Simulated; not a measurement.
# AlH, PBE: a self-consistent calculation at fixed positions

Program: an electronic-structure code (development build), plane waves with its own PAW datasets. The system is an isolated atom, molecule or cluster in a periodic box.

## Input

Lengths are in Å, energies in eV and positions fractional. Keys for the starting density, mixing and convergence are left out.

```yaml
crystal:
  lattice:
    - [10.281689, 0.0, 0.0]
    - [0.0, 9.773792, 0.0]
    - [0.0, 0.0, 11.058261]
  atoms:
    - { symbol: Al, position: [0.523884982, 0.507469613, 0.565311097], spin: 2.0 }
    - { symbol: H, position: [0.476115018, 0.492530387, 0.434688903] }
kpoints:
  mp_grid: { grid: [1, 1, 1], shift: [0.0, 0.0, 0.0] }
magnetization:
  spin_polarized: true
scf:
  occupations: { method: gaussian, width: 0.0206 }
hamiltonian:
  pseudopotentials: { kind: paw }
  xc: pbe
basis:
  ecutwfc: 420
```

## Result

- Free energy: -550.5546 eV per cell, -275.2773 eV per atom (its zero depends on the PAW datasets)
- Energy extrapolated to zero smearing: -550.5546 eV per cell
- Valence electrons: 4
- k-points at the start of the run: 1
- Spin: collinear, with every site's spin moment under 0.01 μB

Electrons near each atom are the smooth valence density's integral over a sphere (radii in Å: Al 1.40, H 0.66). The spheres may overlap, only waves up to 11 Å⁻¹ are summed, and the values aren't ionic charges.

| Atom | Electrons |
|---|---|
| Al 1 | 1.86 |
| H 2 | 0.73 |

Long-wave Fourier components of the smooth valence density, as its integral over the cell times exp(-iG·r), in electrons:

| h k l | d, Å | Re | Im |
|---|---|---|---|
| 0 0 1 | 11.058 | -3.18 | 0.66 |
| 1 0 0 | 10.282 | -3.54 | 0.25 |
| 0 1 0 | 9.774 | -3.56 | 0.08 |
| 1 0 1 | 7.530 | 2.53 | -0.66 |
| 1 0 -1 | 7.530 | 3.14 | 0.35 |
| 0 1 1 | 7.323 | 2.76 | -0.56 |
| 0 1 -1 | 7.323 | 2.95 | 0.46 |
| 1 1 0 | 7.084 | 3.14 | -0.26 |
| 1 -1 0 | 7.084 | 3.21 | -0.14 |
| 1 1 1 | 5.965 | -2.18 | 0.53 |
| 1 1 -1 | 5.965 | -2.88 | -0.22 |
| 1 -1 1 | 5.965 | -2.40 | 0.47 |
| 1 -1 -1 | 5.965 | -2.77 | -0.31 |
| 0 0 2 | 5.529 | 1.52 | -0.50 |

This state isn't known to be the ground state.
